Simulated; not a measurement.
# O6W2, PBE with spin-orbit coupling: a self-consistent calculation at fixed positions

Program: an electronic-structure code (development build), plane waves with its own PAW datasets. The cell is strained, with displaced atoms. It was generated, and needn't be a real material.

## Input

Lengths are in Å, energies in eV and positions fractional. Keys for the starting density, mixing and convergence are left out.

```yaml
crystal:
  lattice:
    - [5.41509769, -0.02377433, -0.02054789]
    - [-0.02377433, 5.67466078, 0.17800604]
    - [-0.01384524, 0.1199411, 3.71185067]
  atoms:
    - { symbol: O, position: [0.25292607, 0.24737951, 0.45413941] }
    - { symbol: O, position: [0.73414773, 0.74175374, 0.54524723] }
    - { symbol: W, position: [0.22459296, 0.23760558, 0.92026666], spin: 1, spin_axis: [-0.00373, 0.0323, 0.99947] }
    - { symbol: W, position: [0.74663881, 0.74549499, 0.0475749], spin: 1, spin_axis: [-0.00373, 0.0323, 0.99947] }
    - { symbol: O, position: [0.98523839, 0.01562861, 0.99597724] }
    - { symbol: O, position: [0.49903767, 0.00373392, 0.02031274] }
    - { symbol: O, position: [0.49052733, 0.49615198, 0.97705094] }
    - { symbol: O, position: [0.98442259, 0.4919301, 0.02554606] }
kpoints:
  mp_grid: { grid: [4, 3, 5], shift: [0.0, 0.0, 0.0] }
magnetization:
  noncollinear: true
  spin_orbit: true
scf:
  occupations: { method: fermi_dirac }
hamiltonian:
  pseudopotentials: { kind: paw_fr }
  xc: pbe
basis:
  ecutwfc: 420
```

## Result

- Free energy: -24224.3444 eV per cell, -3028.0430 eV per atom (its zero depends on the PAW datasets)
- Energy extrapolated to zero smearing: -24224.3373 eV per cell
- Valence electrons: 64
- k-points at the start of the run: 60
- Spin: spinor wavefunctions, with every site's spin moment under 0.01 μB

Electrons near each atom are the smooth valence density's integral over a sphere (radii in Å: O 0.95, W 1.40). The spheres may overlap, only waves up to 11 Å⁻¹ are summed, and the values aren't ionic charges.

| Atom | Electrons |
|---|---|
| O 1 | 5.89 |
| O 2 | 5.86 |
| W 3 | 13.49 |
| W 4 | 13.20 |
| O 5 | 5.81 |
| O 6 | 5.68 |
| O 7 | 5.65 |
| O 8 | 5.71 |

Long-wave Fourier components of the smooth valence density, as its integral over the cell times exp(-iG·r), in electrons:

| h k l | d, Å | Re | Im |
|---|---|---|---|
| 0 1 0 | 5.666 | 0.29 | -1.07 |
| 1 0 0 | 5.415 | 0.69 | 0.81 |
| 1 -1 0 | 3.931 | 27.9 | 1.49 |
| 1 1 0 | 3.899 | -27.6 | -3.59 |
| 0 0 1 | 3.706 | 25.9 | 1.01 |
| 0 1 1 | 3.196 | 3.71 | -0.43 |
| 1 0 -1 | 3.069 | -1.78 | 1.38 |
| 1 0 1 | 3.048 | 4.47 | 1.02 |
| 0 1 -1 | 3.015 | -2.48 | -0.17 |
| 0 2 0 | 2.833 | -4.63 | -2.45 |
| 1 -1 -1 | 2.765 | 4.03 | -2.16 |
| 1 1 1 | 2.740 | -2.69 | -0.49 |
| 2 0 0 | 2.707 | -4.07 | -0.83 |
| 1 1 -1 | 2.636 | -3.73 | -2.00 |

This state isn't known to be the ground state.
